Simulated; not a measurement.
# Cu2As2O7, PBE: a self-consistent calculation at fixed positions

Program: an electronic-structure code (development build), plane waves with its own PAW datasets. The cell matches entry 4505378 of the Crystallography Open Database, at 0.972 times its volume per atom.

## Input

Lengths are in Å, energies in eV and positions fractional. Keys for the starting density, mixing and convergence are left out.

```yaml
crystal:
  lattice:
    - [3.516064, 4.100036, 0.0]
    - [3.516064, -4.100036, 0.0]
    - [1.665147, 0.0, -4.52426]
  atoms:
    - { symbol: Cu, position: [0.314, 0.686, 0.5] }
    - { symbol: Cu, position: [0.686, 0.314, 0.5] }
    - { symbol: As, position: [0.204, 0.204, 0.095] }
    - { symbol: As, position: [0.796, 0.796, 0.905] }
    - { symbol: O, position: [0.0, 0.0, 0.0] }
    - { symbol: O, position: [0.397, 0.397, 0.762] }
    - { symbol: O, position: [0.603, 0.603, 0.238] }
    - { symbol: O, position: [0.39, 0.06, 0.303] }
    - { symbol: O, position: [0.94, 0.61, 0.697] }
    - { symbol: O, position: [0.61, 0.94, 0.697] }
    - { symbol: O, position: [0.06, 0.39, 0.303] }
kpoints:
  mp_grid: { grid: [4, 4, 4], shift: [0.0, 0.0, 0.5] }
magnetization:
  spin_polarized: false
scf:
  occupations: { method: fermi_dirac }
  lower_state_search: "off"
hamiltonian:
  pseudopotentials: { kind: paw }
  xc: pbe
basis:
  ecutwfc: 420
```

## Result

- Free energy: -26926.3061 eV per cell, -2447.8460 eV per atom (its zero depends on the PAW datasets)
- Energy extrapolated to zero smearing: -26926.2218 eV per cell
- Valence electrons: 110
- k-points at the start of the run: 20
- Spin: not polarised

Electrons near each atom are the smooth valence density's integral over a sphere (radii in Å: Cu 1.40, As 1.40, O 0.95). The spheres may overlap, only waves up to 11 Å⁻¹ are summed, and the values aren't ionic charges.

| Atom | Electrons |
|---|---|
| Cu 1 | 18.91 |
| Cu 2 | 18.91 |
| As 3 | 16.62 |
| As 4 | 16.62 |
| O 5 | 6.03 |
| O 6 | 5.80 |
| O 7 | 5.80 |
| O 8 | 5.72 |
| O 9 | 5.72 |
| O 10 | 5.72 |
| O 11 | 5.72 |

Long-wave Fourier components of the smooth valence density, as its integral over the cell times exp(-iG·r), in electrons:

| h k l | d, Å | Re | Im |
|---|---|---|---|
| 0 1 0 | 5.141 | -7.77 | 0.00 |
| 1 0 0 | 5.141 | -7.77 | 0.00 |
| 0 0 1 | 4.524 | -14.2 | 0.00 |
| 1 -1 0 | 4.100 | 6.05 | 0.00 |
| 0 1 1 | 3.967 | 5.93 | 0.00 |
| 1 0 1 | 3.967 | 5.93 | 0.00 |
| 1 1 0 | 3.300 | 1.95 | 0.00 |
| 1 1 1 | 3.254 | -54.0 | 0.00 |
| 1 -1 1 | 3.038 | 44.3 | 0.00 |
| 1 -1 -1 | 3.038 | 44.3 | 0.00 |
| 0 1 -1 | 3.018 | 33.1 | 0.00 |
| 1 0 -1 | 3.018 | 33.1 | 0.00 |
| 0 2 0 | 2.571 | -20.1 | 0.00 |
| 2 0 0 | 2.571 | -20.1 | 0.00 |

This state isn't known to be the ground state.
